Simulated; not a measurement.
# TlPb, a composed functional: a self-consistent calculation at fixed positions

Program: an electronic-structure code (development build), plane waves with its own PAW datasets. The cell is a known structure type with other elements put in, then strained and with its atoms displaced. It was generated, and needn't be a real material.

## Input

Lengths are in Å, energies in eV and positions fractional. Keys for the starting density, mixing and convergence are left out.

```yaml
crystal:
  lattice:
    - [3.839313, 0.026464, -0.012532]
    - [0.026464, 3.883577, -0.072324]
    - [-0.012532, -0.072324, 3.94216]
  atoms:
    - { symbol: Tl, position: [0.518816, 0.526758, 0.51604] }
    - { symbol: Pb, position: [0.080618, 0.946556, 0.090388] }
kpoints:
  mp_grid: { grid: [5, 5, 5], shift: [0.0, 0.0, 0.5] }
magnetization:
  spin_polarized: false
scf:
  occupations: { method: fermi_dirac }
  lower_state_search: "off"
hamiltonian:
  pseudopotentials: { kind: paw }
  xc: { exchange: r2scan, correlation: pbesol }
basis:
  ecutwfc: 500
```

## Result

- Free energy: -23408.1211 eV per cell, -11704.0605 eV per atom (its zero depends on the PAW datasets)
- Energy extrapolated to zero smearing: -23408.1067 eV per cell
- Valence electrons: 27
- k-points at the start of the run: 63
- Spin: not polarised

Electrons near each atom are the smooth valence density's integral over a sphere (radii in Å: Tl 1.40, Pb 1.40). The spheres may overlap, only waves up to 11 Å⁻¹ are summed, and the values aren't ionic charges.

| Atom | Electrons |
|---|---|
| Tl 1 | 11.31 |
| Pb 2 | 11.99 |

Long-wave Fourier components of the smooth valence density, as its integral over the cell times exp(-iG·r), in electrons:

| h k l | d, Å | Re | Im |
|---|---|---|---|
| 0 0 1 | 3.940 | -0.79 | -4.19 |
| 0 1 0 | 3.881 | 0.24 | 4.52 |
| 1 0 0 | 3.839 | -0.47 | -3.46 |
| 0 1 -1 | 2.817 | 10.8 | 5.04 |
| 1 0 -1 | 2.758 | 13.1 | 0.31 |
| 1 1 0 | 2.748 | 12.7 | -2.92 |
| 1 0 1 | 2.741 | 9.30 | -7.28 |
| 0 1 1 | 2.715 | 12.4 | -3.17 |
| 1 -1 0 | 2.711 | 10.6 | -4.65 |
| 1 1 -1 | 2.287 | 0.15 | 2.94 |
| 1 -1 1 | 2.256 | -3.87 | -4.89 |
| 1 1 1 | 2.222 | -0.51 | -1.68 |
| 1 -1 -1 | 2.211 | 0.34 | -2.05 |
| 0 0 2 | 1.970 | 5.39 | -4.52 |

This state isn't known to be the ground state.
